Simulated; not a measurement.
# I4Tl2Ag2, ωPBEh: a self-consistent calculation at fixed positions

Program: an electronic-structure code (development build), plane waves with its own PAW datasets. The cell is strained, with displaced atoms. It was generated, and needn't be a real material.

## Input

Lengths are in Å, energies in eV and positions fractional. Keys for the starting density, mixing and convergence are left out.

```yaml
crystal:
  lattice:
    - [-4.036032, 4.150728, 3.590306]
    - [4.273519, -4.026002, 3.713077]
    - [4.371846, 4.361816, -3.454508]
  atoms:
    - { symbol: I, position: [0.678645, 0.201703, 0.837435] }
    - { symbol: I, position: [0.203906, 0.345171, 0.5169] }
    - { symbol: I, position: [0.31675, 0.819632, 0.120184] }
    - { symbol: I, position: [0.86957, 0.691117, 0.549933] }
    - { symbol: Tl, position: [0.293549, 0.300583, 0.066049] }
    - { symbol: Tl, position: [0.752229, 0.732497, 0.013465] }
    - { symbol: Ag, position: [0.180187, 0.704313, 0.485661] }
    - { symbol: Ag, position: [0.781286, 0.265076, 0.44983] }
kpoints:
  mp_grid: { grid: [2, 2, 2], shift: [0, 0, 0] }
magnetization:
  spin_polarized: false
scf:
  occupations: { method: fermi_dirac, width: 0.0412 }
hamiltonian:
  pseudopotentials: { kind: paw }
  xc: wpbeh
basis:
  ecutwfc: 420
```

## Result

The hybrid ran on the mesh above. Its free energy and density were then corrected to a 3×3×3 mesh, by adding the change that a PBE run showed between the two meshes.

- Free energy: -68111.1982 eV per cell, -8513.8998 eV per atom (its zero depends on the PAW datasets)
- Valence electrons: 132
- k-points at the start of the run: 8
- Spin: not polarised

Electrons near each atom are the smooth valence density's integral over a sphere (radii in Å: I 1.40, Tl 1.40, Ag 1.40). The spheres may overlap, only waves up to 11 Å⁻¹ are summed, and the values aren't ionic charges.

| Atom | Electrons |
|---|---|
| I 1 | 15.08 |
| I 2 | 15.20 |
| I 3 | 15.08 |
| I 4 | 15.40 |
| Tl 5 | 11.12 |
| Tl 6 | 11.13 |
| Ag 7 | 18.37 |
| Ag 8 | 18.09 |

Long-wave Fourier components of the smooth valence density, as its integral over the cell times exp(-iG·r), in electrons:

| h k l | d, Å | Re | Im |
|---|---|---|---|
| 0 0 1 | 6.292 | -22.8 | -3.45 |
| 1 -1 0 | 5.827 | -25.8 | -5.87 |
| 0 1 0 | 5.739 | -13.7 | 0.63 |
| 1 0 0 | 5.614 | 9.47 | -1.75 |
| 0 1 -1 | 5.452 | 10.7 | 3.12 |
| 1 0 -1 | 5.406 | -12.1 | -0.02 |
| 1 -1 -1 | 4.307 | 13.2 | -2.07 |
| 1 -1 1 | 4.245 | 21.7 | 2.16 |
| 1 1 -1 | 3.645 | 6.92 | -7.86 |
| 0 1 1 | 3.590 | 26.7 | 1.44 |
| 1 0 1 | 3.541 | -44.0 | 2.40 |
| 1 0 -2 | 3.386 | 44.2 | -6.95 |
| 0 1 -2 | 3.382 | -43.2 | 6.95 |
| 1 -2 0 | 3.373 | -31.5 | -1.40 |

This state isn't known to be the ground state.
